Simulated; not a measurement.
# Se7Be4Te, r2SCAN: a self-consistent calculation at fixed positions

Program: an electronic-structure code (development build), plane waves with its own PAW datasets. The cell is a known structure type with other elements put in, at an estimated volume. It was generated, and needn't be a real material.

## Input

Lengths are in Å, energies in eV and positions fractional. Keys for the starting density, mixing and convergence are left out.

```yaml
crystal:
  lattice:
    - [0.0, 4.856375, 4.856375]
    - [4.856375, 0.0, 4.856375]
    - [4.856375, 4.856375, 0.0]
  atoms:
    - { symbol: Se, position: [0.75, 0.75, 0.75] }
    - { symbol: Se, position: [0.7468, 0.2532, 0.2532] }
    - { symbol: Se, position: [0.7468, 0.2532, 0.7468] }
    - { symbol: Se, position: [0.2532, 0.7468, 0.7468] }
    - { symbol: Se, position: [0.2532, 0.7468, 0.2532] }
    - { symbol: Se, position: [0.7468, 0.7468, 0.2532] }
    - { symbol: Se, position: [0.2532, 0.2532, 0.7468] }
    - { symbol: Be, position: [0.627, 0.627, 0.627] }
    - { symbol: Be, position: [0.119, 0.627, 0.627] }
    - { symbol: Be, position: [0.627, 0.627, 0.119] }
    - { symbol: Be, position: [0.627, 0.119, 0.627] }
    - { symbol: Te, position: [0.0, 0.0, 0.0] }
kpoints:
  mp_grid: { grid: [3, 3, 3], shift: [0.0, 0.0, 0.0] }
magnetization:
  spin_polarized: false
scf:
  occupations: { method: fermi_dirac, width: 0.0162 }
  lower_state_search: "off"
hamiltonian:
  pseudopotentials: { kind: paw }
  xc: r2scan
basis:
  ecutwfc: 500
```

## Result

- Free energy: -45716.1048 eV per cell, -3809.6754 eV per atom (its zero depends on the PAW datasets)
- Energy extrapolated to zero smearing: -45716.1047 eV per cell
- Valence electrons: 136
- k-points at the start of the run: 4
- Spin: not polarised

Electrons near each atom are the smooth valence density's integral over a sphere (radii in Å: Se 1.40, Be 1.31, Te 1.40). The spheres may overlap, only waves up to 11 Å⁻¹ are summed, and the values aren't ionic charges.

| Atom | Electrons |
|---|---|
| Se 1 | 15.57 |
| Se 2 | 15.37 |
| Se 3 | 15.37 |
| Se 4 | 15.37 |
| Se 5 | 15.37 |
| Se 6 | 15.37 |
| Se 7 | 15.37 |
| Be 8 | 2.73 |
| Be 9 | 2.73 |
| Be 10 | 2.73 |
| Be 11 | 2.73 |
| Te 12 | 14.52 |

Long-wave Fourier components of the smooth valence density, as its integral over the cell times exp(-iG·r), in electrons:

| h k l | d, Å | Re | Im |
|---|---|---|---|
| 0 0 1 | 5.608 | 9.61 | 16.0 |
| 0 1 0 | 5.608 | 9.61 | 16.0 |
| 1 0 0 | 5.608 | 9.61 | 16.0 |
| 1 1 1 | 5.608 | 9.61 | -16.0 |
| 0 1 1 | 4.856 | 25.8 | 0.00 |
| 1 0 1 | 4.856 | 25.8 | 0.00 |
| 1 1 0 | 4.856 | 25.8 | 0.00 |
| 0 1 -1 | 3.434 | -1.63 | 0.00 |
| 1 0 -1 | 3.434 | -1.63 | 0.00 |
| 1 1 2 | 3.434 | -1.63 | 0.00 |
| 1 2 1 | 3.434 | -1.63 | 0.00 |
| 1 -1 0 | 3.434 | -1.63 | 0.00 |
| 2 1 1 | 3.434 | -1.63 | 0.00 |
| 0 1 2 | 2.929 | 10.4 | -10.1 |

This state isn't known to be the ground state.
